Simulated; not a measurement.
# Nd2Cd2Os2, PBE: a self-consistent calculation at fixed positions

Program: an electronic-structure code (development build), plane waves with its own PAW datasets. The cell is a known structure type with other elements put in, then strained and with its atoms displaced. It was generated, and needn't be a real material.

## Input

Lengths are in Å, energies in eV and positions fractional. Keys for the starting density, mixing and convergence are left out.

```yaml
crystal:
  lattice:
    - [4.385875, -0.064887, -0.030891]
    - [-2.249131, 3.762002, -0.189878]
    - [-0.057394, -0.440498, 8.627243]
  atoms:
    - { symbol: Nd, position: [0.992572, 0.013379, 0.005053] }
    - { symbol: Nd, position: [0.99825, 0.999598, 0.47778] }
    - { symbol: Cd, position: [0.299512, 0.62925, 0.276738] }
    - { symbol: Cd, position: [0.626654, 0.322849, 0.751308] }
    - { symbol: Os, position: [0.287237, 0.608929, 0.737265] }
    - { symbol: Os, position: [0.70231, 0.373506, 0.23459] }
kpoints:
  mp_grid: { grid: [5, 5, 2], shift: [0.5, 0.5, 0.0] }
magnetization:
  spin_polarized: false
scf:
  occupations: { method: fermi_dirac }
  lower_state_search: "off"
hamiltonian:
  pseudopotentials: { kind: paw }
  xc: pbe
basis:
  ecutwfc: 420
```

## Result

- Free energy: -53932.8643 eV per cell, -8988.8107 eV per atom (its zero depends on the PAW datasets)
- Energy extrapolated to zero smearing: -53932.2701 eV per cell
- Valence electrons: 100
- k-points at the start of the run: 26
- Spin: not polarised

Electrons near each atom are the smooth valence density's integral over a sphere (radii in Å: Nd 1.40, Cd 1.40, Os 1.40). The spheres may overlap, only waves up to 11 Å⁻¹ are summed, and the values aren't ionic charges.

| Atom | Electrons |
|---|---|
| Nd 1 | 11.46 |
| Nd 2 | 11.54 |
| Cd 3 | 19.39 |
| Cd 4 | 19.23 |
| Os 5 | 14.83 |
| Os 6 | 14.99 |

Long-wave Fourier components of the smooth valence density, as its integral over the cell times exp(-iG·r), in electrons:

| h k l | d, Å | Re | Im |
|---|---|---|---|
| 0 0 1 | 8.589 | -2.65 | -1.86 |
| 0 0 2 | 4.295 | -37.1 | 3.35 |
| 1 -1 0 | 3.827 | -5.86 | 0.39 |
| 1 0 0 | 3.725 | -4.55 | -3.31 |
| 0 1 0 | 3.713 | -17.0 | -4.20 |
| 1 -1 1 | 3.550 | 9.09 | -1.82 |
| 0 1 -1 | 3.548 | -8.13 | -5.23 |
| 1 0 -1 | 3.504 | 4.77 | 11.1 |
| 1 -1 -1 | 3.444 | -7.06 | -4.14 |
| 1 0 1 | 3.337 | -3.70 | -2.03 |
| 0 1 1 | 3.284 | 11.2 | -2.27 |
| 0 1 -2 | 2.969 | 43.6 | 2.43 |
| 1 -1 2 | 2.917 | 26.7 | 2.77 |
| 1 0 -2 | 2.912 | 25.6 | 2.28 |

This state isn't known to be the ground state.
